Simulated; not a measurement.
# Ba3Cr2O8, a composed functional: a self-consistent calculation at fixed positions

Program: an electronic-structure code (development build), plane waves with its own PAW datasets. The cell is a slab in vacuum. It was generated, and needn't be a real material.

## Input

Lengths are in Å, energies in eV and positions fractional. Keys for the starting density, mixing and convergence are left out.

```yaml
crystal:
  lattice:
    - [5.734088, 0.0, 0.0]
    - [-3.067291, 4.841762, 0.0]
    - [0.0, 0.0, 15.318168]
  atoms:
    - { symbol: Ba, position: [0.761975, 0.298758, 0.34134] }
    - { symbol: Ba, position: [0.119734, 0.916289, 0.161578] }
    - { symbol: Ba, position: [0.781354, 0.234695, 0.055116] }
    - { symbol: Cr, position: [0.126169, 0.974652, 0.431202] }
    - { symbol: Cr, position: [0.440845, 0.615534, 0.222104] }
    - { symbol: O, position: [0.103343, 0.898225, 0.333398] }
    - { symbol: O, position: [0.469599, 0.631975, 0.356872] }
    - { symbol: O, position: [0.594731, 0.440611, 0.20012] }
    - { symbol: O, position: [0.61738, 0.959317, 0.200421] }
    - { symbol: O, position: [0.055136, 0.423103, 0.197777] }
    - { symbol: O, position: [0.263771, 0.767081, 0.019636] }
    - { symbol: O, position: [0.763624, 0.755625, 0.019435] }
    - { symbol: O, position: [0.220947, 0.202354, 0.015871] }
kpoints:
  mp_grid: { grid: [4, 4, 1], shift: [0.5, 0.5, 0.0] }
magnetization:
  spin_polarized: false
scf:
  occupations: { method: fermi_dirac, width: 0.0121 }
  lower_state_search: "off"
hamiltonian:
  pseudopotentials: { kind: paw }
  xc: { exchange: r2scan, correlation: pbesol }
basis:
  ecutwfc: 500
```

## Result

- Free energy: -29247.7345 eV per cell, -2249.8257 eV per atom (its zero depends on the PAW datasets)
- Energy extrapolated to zero smearing: -29247.7267 eV per cell
- Valence electrons: 106
- k-points at the start of the run: 8
- Spin: not polarised

Electrons near each atom are the smooth valence density's integral over a sphere (radii in Å: Ba 1.40, Cr 1.40, O 0.95). The spheres may overlap, only waves up to 11 Å⁻¹ are summed, and the values aren't ionic charges.

| Atom | Electrons |
|---|---|
| Ba 1 | 7.33 |
| Ba 2 | 7.45 |
| Ba 3 | 7.37 |
| Cr 4 | 14.20 |
| Cr 5 | 14.86 |
| O 6 | 5.84 |
| O 7 | 5.44 |
| O 8 | 5.73 |
| O 9 | 5.73 |
| O 10 | 5.65 |
| O 11 | 5.34 |
| O 12 | 5.30 |
| O 13 | 5.31 |

Long-wave Fourier components of the smooth valence density, as its integral over the cell times exp(-iG·r), in electrons:

| h k l | d, Å | Re | Im |
|---|---|---|---|
| 0 0 1 | 15.318 | 15.6 | -67.2 |
| 0 0 2 | 7.659 | -5.59 | -2.98 |
| 0 0 3 | 5.106 | 6.96 | -7.11 |
| 1 -1 0 | 5.023 | 7.84 | -2.33 |
| 1 0 0 | 4.844 | 0.11 | -9.30 |
| 0 1 0 | 4.842 | 5.25 | 10.5 |
| 1 -1 1 | 4.773 | -1.39 | 6.45 |
| 1 -1 -1 | 4.773 | -8.17 | 12.6 |
| 1 0 1 | 4.619 | -8.09 | 11.1 |
| 1 0 -1 | 4.619 | -1.05 | -0.91 |
| 0 1 1 | 4.617 | 1.33 | 2.82 |
| 0 1 -1 | 4.617 | -13.9 | -4.56 |
| 1 -1 2 | 4.200 | 13.1 | -7.91 |
| 1 -1 -2 | 4.200 | -6.43 | -18.9 |

This state isn't known to be the ground state.
